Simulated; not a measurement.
# La2Ni2F2P2, PBEsol: a self-consistent calculation at fixed positions

Program: an electronic-structure code (development build), plane waves with its own PAW datasets. The cell is a known structure type with other elements put in, at an estimated volume. It was generated, and needn't be a real material.

## Input

Lengths are in Å, energies in eV and positions fractional. Keys for the starting density, mixing and convergence are left out.

```yaml
crystal:
  lattice:
    - [4.056687, 0.0, 0.0]
    - [0.0, 4.056687, 0.0]
    - [0.0, 0.0, 8.121195]
  atoms:
    - { symbol: La, position: [0.25, 0.25, 0.1531] }
    - { symbol: La, position: [0.75, 0.75, 0.8469] }
    - { symbol: Ni, position: [0.75, 0.25, 0.5] }
    - { symbol: Ni, position: [0.25, 0.75, 0.5] }
    - { symbol: F, position: [0.75, 0.25, 0.0] }
    - { symbol: F, position: [0.25, 0.75, 0.0] }
    - { symbol: P, position: [0.25, 0.25, 0.626] }
    - { symbol: P, position: [0.75, 0.75, 0.374] }
kpoints:
  mp_grid: { grid: [5, 5, 3], shift: [0.5, 0.5, 0.0] }
magnetization:
  spin_polarized: false
scf:
  occupations: { method: fermi_dirac, width: 0.0233 }
  lower_state_search: "off"
hamiltonian:
  pseudopotentials: { kind: paw }
  xc: pbesol
basis:
  ecutwfc: 420
```

## Result

- Free energy: -27022.8242 eV per cell, -3377.8530 eV per atom (its zero depends on the PAW datasets)
- Energy extrapolated to zero smearing: -27022.8209 eV per cell
- Valence electrons: 82
- k-points at the start of the run: 12
- Spin: not polarised

Electrons near each atom are the smooth valence density's integral over a sphere (radii in Å: La 1.40, Ni 1.38, F 0.96, P 1.39). The spheres may overlap, only waves up to 11 Å⁻¹ are summed, and the values aren't ionic charges.

| Atom | Electrons |
|---|---|
| La 1 | 8.24 |
| La 2 | 8.24 |
| Ni 3 | 17.97 |
| Ni 4 | 17.97 |
| F 5 | 6.77 |
| F 6 | 6.77 |
| P 7 | 4.71 |
| P 8 | 4.71 |

Long-wave Fourier components of the smooth valence density, as its integral over the cell times exp(-iG·r), in electrons:

| h k l | d, Å | Re | Im |
|---|---|---|---|
| 0 0 1 | 8.121 | -16.6 | 0.00 |
| 0 0 2 | 4.061 | 38.2 | 0.00 |
| 0 1 1 | 3.629 | -5.08 | 0.00 |
| 0 1 -1 | 3.629 | 5.08 | 0.00 |
| 1 0 1 | 3.629 | -5.08 | 0.00 |
| 1 0 -1 | 3.629 | 5.08 | 0.00 |
| 0 1 2 | 2.870 | -10.1 | 0.00 |
| 0 1 -2 | 2.870 | 10.1 | 0.00 |
| 1 0 2 | 2.870 | -10.1 | 0.00 |
| 1 0 -2 | 2.870 | 10.1 | 0.00 |
| 1 1 0 | 2.869 | 26.6 | 0.00 |
| 1 -1 0 | 2.869 | -26.6 | 0.00 |
| 0 0 3 | 2.707 | -20.0 | 0.00 |
| 1 1 1 | 2.705 | -17.6 | 0.00 |

This state isn't known to be the ground state.
